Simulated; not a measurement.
# Be4Pb2CdS9, PBE: a self-consistent calculation at fixed positions

Program: an electronic-structure code (development build), plane waves with its own PAW datasets. The cell is a known structure type with other elements put in, then strained and with its atoms displaced. It was generated, and needn't be a real material.

## Input

Lengths are in Å, energies in eV and positions fractional. Keys for the starting density, mixing and convergence are left out.

```yaml
crystal:
  lattice:
    - [-0.00056, 3.712139, -0.001538]
    - [6.075453, -1.856987, 0.000942]
    - [2.398164, 0.00536, -13.800991]
  atoms:
    - { symbol: Be, position: [0.763384, 0.518386, 0.868934] }
    - { symbol: Be, position: [0.290384, 0.53951, 0.135833] }
    - { symbol: Be, position: [0.347404, 0.672312, 0.563325] }
    - { symbol: Be, position: [0.66766, 0.334533, 0.417418] }
    - { symbol: Pb, position: [0.026319, 0.108522, 0.683309] }
    - { symbol: Pb, position: [0.982283, 0.915895, 0.302483] }
    - { symbol: Cd, position: [0.954969, 0.979326, 0.003437] }
    - { symbol: S, position: [0.727411, 0.267244, 0.030122] }
    - { symbol: S, position: [0.381456, 0.721338, 0.967978] }
    - { symbol: S, position: [0.154274, 0.254895, 0.827139] }
    - { symbol: S, position: [0.890265, 0.763643, 0.163131] }
    - { symbol: S, position: [0.977342, 0.980899, 0.494689] }
    - { symbol: S, position: [0.656581, 0.406298, 0.632584] }
    - { symbol: S, position: [0.271653, 0.585006, 0.391001] }
    - { symbol: S, position: [0.338474, 0.776125, 0.736377] }
    - { symbol: S, position: [0.586381, 0.157346, 0.272335] }
kpoints:
  mp_grid: { grid: [5, 3, 2], shift: [0.5, 0.0, 0.0] }
magnetization:
  spin_polarized: false
scf:
  occupations: { method: cold, width: 0.0643 }
  lower_state_search: "off"
hamiltonian:
  pseudopotentials: { kind: paw }
  xc: pbe
basis:
  ecutwfc: 420
```

## Result

- Free energy: -40554.0971 eV per cell, -2534.6311 eV per atom (its zero depends on the PAW datasets)
- Energy extrapolated to zero smearing: -40554.0969 eV per cell
- Valence electrons: 110
- k-points at the start of the run: 16
- Spin: not polarised

Electrons near each atom are the smooth valence density's integral over a sphere (radii in Å: Be 1.31, Pb 1.40, Cd 1.40, S 1.32). The spheres may overlap, only waves up to 11 Å⁻¹ are summed, and the values aren't ionic charges.

| Atom | Electrons |
|---|---|
| Be 1 | 1.14 |
| Be 2 | 1.28 |
| Be 3 | 1.24 |
| Be 4 | 1.28 |
| Pb 5 | 12.12 |
| Pb 6 | 12.35 |
| Cd 7 | 19.01 |
| S 8 | 5.24 |
| S 9 | 5.29 |
| S 10 | 5.34 |
| S 11 | 5.53 |
| S 12 | 5.16 |
| S 13 | 5.31 |
| S 14 | 5.28 |
| S 15 | 5.16 |
| S 16 | 5.51 |

Long-wave Fourier components of the smooth valence density, as its integral over the cell times exp(-iG·r), in electrons:

| h k l | d, Å | Re | Im |
|---|---|---|---|
| 0 0 1 | 13.801 | 10.4 | -0.32 |
| 0 0 2 | 6.901 | 2.16 | -1.51 |
| 0 1 0 | 5.986 | 31.6 | 2.36 |
| 0 1 1 | 5.870 | 22.3 | -1.24 |
| 0 1 -1 | 5.177 | -2.54 | 7.22 |
| 0 1 2 | 4.961 | -2.02 | 2.25 |
| 0 0 3 | 4.600 | 35.5 | -1.24 |
| 0 1 -2 | 4.181 | 8.39 | 4.22 |
| 0 1 3 | 3.993 | 22.2 | 1.18 |
| 1 -1 0 | 3.546 | 25.3 | 4.27 |
| 1 0 0 | 3.545 | 28.4 | 3.05 |
| 1 0 1 | 3.477 | 14.1 | 3.94 |
| 1 -1 -1 | 3.477 | 14.8 | 2.65 |
| 0 0 4 | 3.450 | 18.6 | 0.26 |

This state isn't known to be the ground state.
